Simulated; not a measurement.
# CuZr2Sb3, PBE0: a self-consistent calculation at fixed positions

Program: an electronic-structure code (development build), plane waves with its own PAW datasets. The cell matches entry 1526689 of the Crystallography Open Database, at 0.999 times its volume per atom.

## Input

Lengths are in Å, energies in eV and positions fractional. Keys for the starting density, mixing and convergence are left out.

```yaml
crystal:
  lattice:
    - [3.93956, 0.0, 0.0]
    - [0.0, 3.93956, 0.0]
    - [0.0, 0.0, 8.695246]
  atoms:
    - { symbol: Cu, position: [0.0, 0.0, 0.0], spin: 1.0 }
    - { symbol: Zr, position: [0.0, 0.5, 0.7365] }
    - { symbol: Zr, position: [0.5, 0.0, 0.2635] }
    - { symbol: Sb, position: [0.5, 0.5, 0.0] }
    - { symbol: Sb, position: [0.0, 0.5, 0.3835] }
    - { symbol: Sb, position: [0.5, 0.0, 0.6165] }
kpoints:
  mp_grid: { grid: [3, 3, 1], shift: [0, 0, 0] }
magnetization:
  spin_polarized: true
scf:
  occupations: { method: fermi_dirac }
hamiltonian:
  pseudopotentials: { kind: paw }
  xc: pbe0
basis:
  ecutwfc: 420
```

## Result

The hybrid ran on the mesh above. Its free energy and density were then corrected to a 5×5×2 mesh, by adding the change that a PBE run showed between the two meshes.

- Free energy: -34463.0799 eV per cell, -5743.8467 eV per atom (its zero depends on the PAW datasets)
- Valence electrons: 88
- Spin: collinear
- Total spin moment of the cell: about 0.7 μB

Electrons near each atom are the smooth valence density's integral over a sphere (radii in Å: Cu 1.40, Zr 1.40, Sb 1.40). The spheres may overlap, only waves up to 11 Å⁻¹ are summed, and the values aren't ionic charges. The spin moments are the program's own, from other spheres that don't overlap.

| Atom | Electrons | Spin moment, μB |
|---|---|---|
| Cu 1 | 18.47 | 0.13 |
| Zr 2 | 9.91 | 0.06 |
| Zr 3 | 9.91 | 0.14 |
| Sb 4 | 13.21 | 0.08 |
| Sb 5 | 13.21 | -0.01 |
| Sb 6 | 13.21 | -0.01 |

Long-wave Fourier components of the smooth valence density, as its integral over the cell times exp(-iG·r), in electrons:

| h k l | d, Å | Re | Im |
|---|---|---|---|
| 0 0 1 | 8.695 | 9.67 | 0.00 |
| 0 0 2 | 4.348 | 14.1 | 0.00 |
| 0 1 0 | 3.940 | 5.29 | 0.00 |
| 1 0 0 | 3.940 | 5.32 | 0.00 |
| 0 1 1 | 3.588 | 5.49 | -0.41 |
| 0 1 -1 | 3.588 | 5.49 | 0.41 |
| 1 0 1 | 3.588 | 5.51 | 0.39 |
| 1 0 -1 | 3.588 | 5.51 | -0.39 |
| 0 1 2 | 2.919 | 5.78 | -15.3 |
| 0 1 -2 | 2.919 | 5.78 | 15.3 |
| 1 0 2 | 2.919 | 5.79 | 15.3 |
| 1 0 -2 | 2.919 | 5.79 | -15.3 |
| 0 0 3 | 2.898 | 36.0 | 0.00 |
| 1 1 0 | 2.786 | -4.79 | 0.00 |

This state isn't known to be the ground state.
